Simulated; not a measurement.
# C4K2Cu2, r2SCAN: a self-consistent calculation at fixed positions

Program: an electronic-structure code (development build), plane waves with its own PAW datasets. The cell is strained, with displaced atoms. It was generated, and needn't be a real material.

## Input

Lengths are in Å, energies in eV and positions fractional. Keys for the starting density, mixing and convergence are left out.

```yaml
crystal:
  lattice:
    - [4.984998, 0.033639, -0.08415]
    - [0.033639, 4.99896, 0.027829]
    - [-0.130392, 0.043121, 7.522212]
  atoms:
    - { symbol: C, position: [0.112059, 0.514566, 0.509025] }
    - { symbol: C, position: [0.506009, 0.122909, 0.001771] }
    - { symbol: C, position: [0.875148, 0.499406, 0.501083] }
    - { symbol: C, position: [0.506674, 0.873977, 0.018185] }
    - { symbol: K, position: [0.984921, 0.980681, 0.24497] }
    - { symbol: K, position: [0.004509, 0.034027, 0.749682] }
    - { symbol: Cu, position: [0.504684, 0.5044, 0.984174] }
    - { symbol: Cu, position: [0.494506, 0.519245, 0.504249] }
kpoints:
  mp_grid: { grid: [4, 4, 3], shift: [0.5, 0.0, 0.0] }
magnetization:
  spin_polarized: false
scf:
  occupations: { method: fermi_dirac }
  lower_state_search: "off"
hamiltonian:
  pseudopotentials: { kind: paw }
  xc: r2scan
basis:
  ecutwfc: 500
```

## Result

- Free energy: -17351.7363 eV per cell, -2168.9670 eV per atom (its zero depends on the PAW datasets)
- Energy extrapolated to zero smearing: -17351.7363 eV per cell
- Valence electrons: 72
- k-points at the start of the run: 24
- Spin: not polarised

Electrons near each atom are the smooth valence density's integral over a sphere (radii in Å: C 1.06, K 1.40, Cu 1.40). The spheres may overlap, only waves up to 11 Å⁻¹ are summed, and the values aren't ionic charges.

| Atom | Electrons |
|---|---|
| C 1 | 4.45 |
| C 2 | 4.27 |
| C 3 | 4.45 |
| C 4 | 4.30 |
| K 5 | 7.82 |
| K 6 | 7.80 |
| Cu 7 | 18.84 |
| Cu 8 | 18.80 |

Long-wave Fourier components of the smooth valence density, as the integral over the cell of the density times exp(-iG·r), in electrons:

| h k l | d, Å | Re | Im |
|---|---|---|---|
| 0 0 1 | 7.519 | 0.12 | 2.04 |
| 0 1 0 | 4.998 | -22.4 | 2.25 |
| 1 0 0 | 4.982 | -22.1 | 0.85 |
| 1 0 -1 | 4.221 | -11.5 | 2.62 |
| 0 1 1 | 4.185 | 13.1 | -4.35 |
| 0 1 -1 | 4.140 | 8.55 | 0.87 |
| 1 0 1 | 4.089 | -9.57 | -0.36 |
| 0 0 2 | 3.759 | 30.9 | 0.77 |
| 1 1 0 | 3.553 | 34.5 | -2.24 |
| 1 -1 0 | 3.505 | 34.1 | 3.10 |
| 1 1 -1 | 3.233 | -2.18 | -1.38 |
| 1 -1 -1 | 3.217 | 1.67 | -3.71 |
| 1 1 1 | 3.193 | 2.37 | 2.53 |
| 1 -1 1 | 3.138 | -0.45 | 0.01 |

This state isn't known to be the ground state.
